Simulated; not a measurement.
# Sb2Te2I2, PBE: a self-consistent calculation at fixed positions

Program: an electronic-structure code (development build), plane waves with its own PAW datasets. The cell matches entry 1008205 of the Crystallography Open Database, at 0.972 times its volume per atom.

## Input

Lengths are in Å, energies in eV and positions fractional. Keys for the starting density, mixing and convergence are left out.

```yaml
crystal:
  lattice:
    - [7.498918, 0.0, 0.0]
    - [0.405278, 5.909088, 3.894524]
    - [-1.167097, -1.006182, 3.894524]
  atoms:
    - { symbol: Sb, position: [0.75337, 0.51507, 0.61913] }
    - { symbol: Sb, position: [0.24663, 0.48493, 0.38087] }
    - { symbol: Te, position: [0.09445, 0.25352, 0.92048] }
    - { symbol: Te, position: [0.90555, 0.74648, 0.07952] }
    - { symbol: I, position: [0.63647, 0.20036, 0.21804] }
    - { symbol: I, position: [0.36353, 0.79964, 0.78196] }
kpoints:
  mp_grid: { grid: [3, 3, 5], shift: [0.0, 0.0, 0.0] }
magnetization:
  spin_polarized: false
scf:
  occupations: { method: fermi_dirac }
  lower_state_search: "off"
hamiltonian:
  pseudopotentials: { kind: paw }
  xc: pbe
basis:
  ecutwfc: 420
```

## Result

- Free energy: -41955.8916 eV per cell, -6992.6486 eV per atom (its zero depends on the PAW datasets)
- Energy extrapolated to zero smearing: -41955.8909 eV per cell
- Valence electrons: 96
- k-points at the start of the run: 23
- Spin: not polarised

Electrons near each atom are the smooth valence density's integral over a sphere (radii in Å: Sb 1.40, Te 1.40, I 1.40). The spheres may overlap, only waves up to 11 Å⁻¹ are summed, and the values aren't ionic charges.

| Atom | Electrons |
|---|---|
| Sb 1 | 12.95 |
| Sb 2 | 12.95 |
| Te 3 | 14.10 |
| Te 4 | 14.10 |
| I 5 | 15.06 |
| I 6 | 15.06 |

Long-wave Fourier components of the smooth valence density, as the integral over the cell of the density times exp(-iG·r), in electrons:

| h k l | d, Å | Re | Im |
|---|---|---|---|
| 1 0 0 | 7.119 | 4.20 | 0.00 |
| 0 1 0 | 6.695 | -17.4 | 0.00 |
| 1 1 0 | 5.295 | -3.28 | 0.00 |
| 1 -1 0 | 4.545 | -9.42 | 0.00 |
| 1 0 -1 | 3.895 | 3.13 | 0.00 |
| 0 1 1 | 3.894 | 3.13 | 0.00 |
| 0 0 1 | 3.805 | 9.18 | 0.00 |
| 1 -1 -1 | 3.802 | 9.17 | 0.00 |
| 2 0 0 | 3.559 | -15.2 | 0.00 |
| 2 1 0 | 3.361 | -22.1 | 0.00 |
| 0 2 0 | 3.348 | -19.5 | 0.00 |
| 1 2 0 | 3.224 | 8.94 | 0.00 |
| 1 1 1 | 3.129 | 31.3 | 0.00 |
| 2 0 -1 | 3.127 | 31.3 | 0.00 |

This state isn't known to be the ground state.
